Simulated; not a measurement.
# Cs2O4H6, r2SCAN: a self-consistent calculation at fixed positions

Program: an electronic-structure code (development build), plane waves with its own PAW datasets. The cell is a known structure type with other elements put in, at an estimated volume, with no exact symmetry. It was generated, and needn't be a real material.

## Input

Lengths are in Å, energies in eV and positions fractional. Keys for the starting density, mixing and convergence are left out.

```yaml
crystal:
  lattice:
    - [-3.875e-05, 4.36960444, -0.00058316]
    - [4.36993029, -3.875e-05, 0.00063979]
    - [2.1838167, 2.18581257, -7.7127331]
  atoms:
    - { symbol: Cs, position: [0.866153, 0.126065, 0.753749] }
    - { symbol: Cs, position: [0.124868, 0.874871, 0.252255] }
    - { symbol: O, position: [0.705172, 0.459212, 0.090428] }
    - { symbol: O, position: [0.457683, 0.708949, 0.59027] }
    - { symbol: O, position: [0.294723, 0.537791, 0.912066] }
    - { symbol: O, position: [0.542379, 0.303981, 0.411834] }
    - { symbol: H, position: [0.626717, 0.368564, 0.250192] }
    - { symbol: H, position: [0.379705, 0.634479, 0.744283] }
    - { symbol: H, position: [0.498435, 0.502271, 0.001588] }
    - { symbol: H, position: [0.501007, 0.993196, 0.500442] }
    - { symbol: H, position: [0.997793, 0.502869, 0.997528] }
    - { symbol: H, position: [0.491808, 0.496779, 0.500716] }
kpoints:
  mp_grid: { grid: [4, 4, 3], shift: [0.0, 0.0, 0.5] }
magnetization:
  spin_polarized: false
scf:
  occupations: { method: fermi_dirac, width: 0.1165 }
  lower_state_search: "off"
hamiltonian:
  pseudopotentials: { kind: paw }
  xc: r2scan
basis:
  ecutwfc: 500
```

## Result

- Free energy: -13745.3156 eV per cell, -1145.4430 eV per atom (its zero depends on the PAW datasets)
- Energy extrapolated to zero smearing: -13745.3156 eV per cell
- Valence electrons: 48
- k-points at the start of the run: 26
- Spin: not polarised

Electrons near each atom are the smooth valence density's integral over a sphere (radii in Å: Cs 1.40, O 0.95, H 0.66). The spheres may overlap, only waves up to 11 Å⁻¹ are summed, and the values aren't ionic charges.

| Atom | Electrons |
|---|---|
| Cs 1 | 6.69 |
| Cs 2 | 6.69 |
| O 3 | 5.79 |
| O 4 | 5.81 |
| O 5 | 5.77 |
| O 6 | 5.79 |
| H 7 | 0.76 |
| H 8 | 0.77 |
| H 9 | 0.69 |
| H 10 | 0.68 |
| H 11 | 0.68 |
| H 12 | 0.70 |

Long-wave Fourier components of the smooth valence density, as its integral over the cell times exp(-iG·r), in electrons:

| h k l | d, Å | Re | Im |
|---|---|---|---|
| 0 0 1 | 7.713 | 0.06 | -0.01 |
| 0 1 0 | 4.205 | -8.77 | 0.04 |
| 1 0 1 | 4.205 | 8.30 | -0.13 |
| 0 1 1 | 4.204 | -8.19 | -0.02 |
| 1 0 0 | 4.204 | -8.76 | 0.17 |
| 0 0 2 | 3.856 | 1.45 | 0.17 |
| 0 1 -1 | 3.330 | -4.69 | -0.47 |
| 1 0 2 | 3.330 | -4.43 | 0.04 |
| 0 1 2 | 3.329 | -4.44 | -0.12 |
| 1 0 -1 | 3.329 | 4.87 | 0.27 |
| 1 -1 0 | 3.090 | 0.39 | 0.03 |
| 1 1 1 | 3.090 | -0.41 | -0.02 |
| 1 -1 1 | 2.869 | -15.8 | -0.21 |
| 1 1 0 | 2.868 | 15.6 | -0.03 |

This state isn't known to be the ground state.
